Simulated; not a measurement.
# Se2Au2, PBE: a self-consistent calculation at fixed positions

Program: an electronic-structure code (development build), plane waves with its own PAW datasets. The cell is strained, with displaced atoms. It was generated, and needn't be a real material.

## Input

Lengths are in Å, energies in eV and positions fractional. Keys for the starting density, mixing and convergence are left out.

```yaml
crystal:
  lattice:
    - [0.020698, 3.580565, 0.021471]
    - [4.07097, -1.766677, -0.030227]
    - [1.71746, -0.025506, -5.766671]
  atoms:
    - { symbol: Se, position: [0.105659, 0.32989, 0.281623] }
    - { symbol: Se, position: [0.910217, 0.690758, 0.728486] }
    - { symbol: Au, position: [0.525961, 0.999464, 0.50217] }
    - { symbol: Au, position: [0.038033, 0.016004, 0.996483] }
kpoints:
  mp_grid: { grid: [6, 5, 3], shift: [0.5, 0.5, 0.0] }
magnetization:
  spin_polarized: false
scf:
  occupations: { method: fermi_dirac }
  lower_state_search: "off"
hamiltonian:
  pseudopotentials: { kind: paw }
  xc: pbe
basis:
  ecutwfc: 420
```

## Result

- Free energy: -37235.9536 eV per cell, -9308.9884 eV per atom (its zero depends on the PAW datasets)
- Energy extrapolated to zero smearing: -37235.9438 eV per cell
- Valence electrons: 70
- k-points at the start of the run: 45
- Spin: not polarised

Electrons near each atom are the smooth valence density's integral over a sphere (radii in Å: Se 1.40, Au 1.40). The spheres may overlap, only waves up to 11 Å⁻¹ are summed, and the values aren't ionic charges.

| Atom | Electrons |
|---|---|
| Se 1 | 15.40 |
| Se 2 | 15.38 |
| Au 3 | 18.31 |
| Au 4 | 17.91 |

Long-wave Fourier components of the smooth valence density, as the integral over the cell of the density times exp(-iG·r), in electrons:

| h k l | d, Å | Re | Im |
|---|---|---|---|
| 0 0 1 | 5.758 | -4.63 | 0.73 |
| 0 1 0 | 3.906 | 17.6 | -0.69 |
| 0 1 1 | 3.782 | -20.0 | 1.01 |
| 1 0 0 | 3.273 | 18.5 | -1.85 |
| 1 -1 0 | 3.237 | 4.09 | 0.41 |
| 1 -1 -1 | 2.994 | 1.38 | -4.66 |
| 1 0 1 | 2.991 | 7.65 | -3.30 |
| 0 0 2 | 2.879 | 2.58 | 1.47 |
| 0 1 -1 | 2.869 | 20.2 | -2.23 |
| 0 1 2 | 2.726 | 35.4 | -2.66 |
| 1 0 -1 | 2.719 | 29.6 | -4.49 |
| 1 -1 1 | 2.675 | 39.6 | -3.42 |
| 1 -1 -2 | 2.307 | 2.76 | -0.17 |
| 1 0 2 | 2.291 | -10.3 | 1.13 |

This state isn't known to be the ground state.
